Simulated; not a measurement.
# Rb, a composed functional: a self-consistent calculation at fixed positions

Program: an electronic-structure code (development build), plane waves with its own PAW datasets. The cell is a known structure type with other elements put in, at an estimated volume. It was generated, and needn't be a real material.

## Input

Lengths are in Å, energies in eV and positions fractional. Keys for the starting density, mixing and convergence are left out.

```yaml
crystal:
  lattice:
    - [-2.256925, 2.256925, 2.256925]
    - [2.256925, -2.256925, 2.256925]
    - [2.256925, 2.256925, -2.256925]
  atoms:
    - { symbol: Rb, position: [0.0, 0.0, 0.0] }
kpoints:
  mp_grid: { grid: [6, 6, 6], shift: [0.5, 0.5, 0.5] }
magnetization:
  spin_polarized: false
scf:
  occupations: { method: fermi_dirac, width: 0.0293 }
  lower_state_search: "off"
hamiltonian:
  pseudopotentials: { kind: paw }
  xc: { exchange: rpbe, correlation: pbe }
basis:
  ecutwfc: 420
```

## Result

- Free energy: -3273.4377 eV per cell, -3273.4377 eV per atom (its zero depends on the PAW datasets)
- Energy extrapolated to zero smearing: -3273.4348 eV per cell
- Valence electrons: 9
- k-points at the start of the run: 14
- Spin: not polarised

Electrons near each atom are the smooth valence density's integral over a sphere (radii in Å: Rb 1.40). The spheres may overlap, only waves up to 11 Å⁻¹ are summed, and the values aren't ionic charges.

| Atom | Electrons |
|---|---|
| Rb 1 | 7.49 |

Long-wave Fourier components of the smooth valence density, as its integral over the cell times exp(-iG·r), in electrons:

| h k l | d, Å | Re | Im |
|---|---|---|---|
| 0 0 1 | 3.192 | 4.45 | 0.00 |
| 0 1 0 | 3.192 | 4.45 | 0.00 |
| 0 1 -1 | 3.192 | 4.45 | 0.00 |
| 1 0 0 | 3.192 | 4.45 | 0.00 |
| 1 0 -1 | 3.192 | 4.45 | 0.00 |
| 1 -1 0 | 3.192 | 4.45 | 0.00 |
| 1 1 -1 | 2.257 | 2.56 | 0.00 |
| 1 -1 1 | 2.257 | 2.56 | 0.00 |
| 1 -1 -1 | 2.257 | 2.56 | 0.00 |
| 0 1 1 | 1.843 | 1.40 | 0.00 |
| 0 1 -2 | 1.843 | 1.40 | 0.00 |
| 0 2 -1 | 1.843 | 1.40 | 0.00 |
| 1 0 1 | 1.843 | 1.40 | 0.00 |
| 1 0 -2 | 1.843 | 1.40 | 0.00 |

This state isn't known to be the ground state.
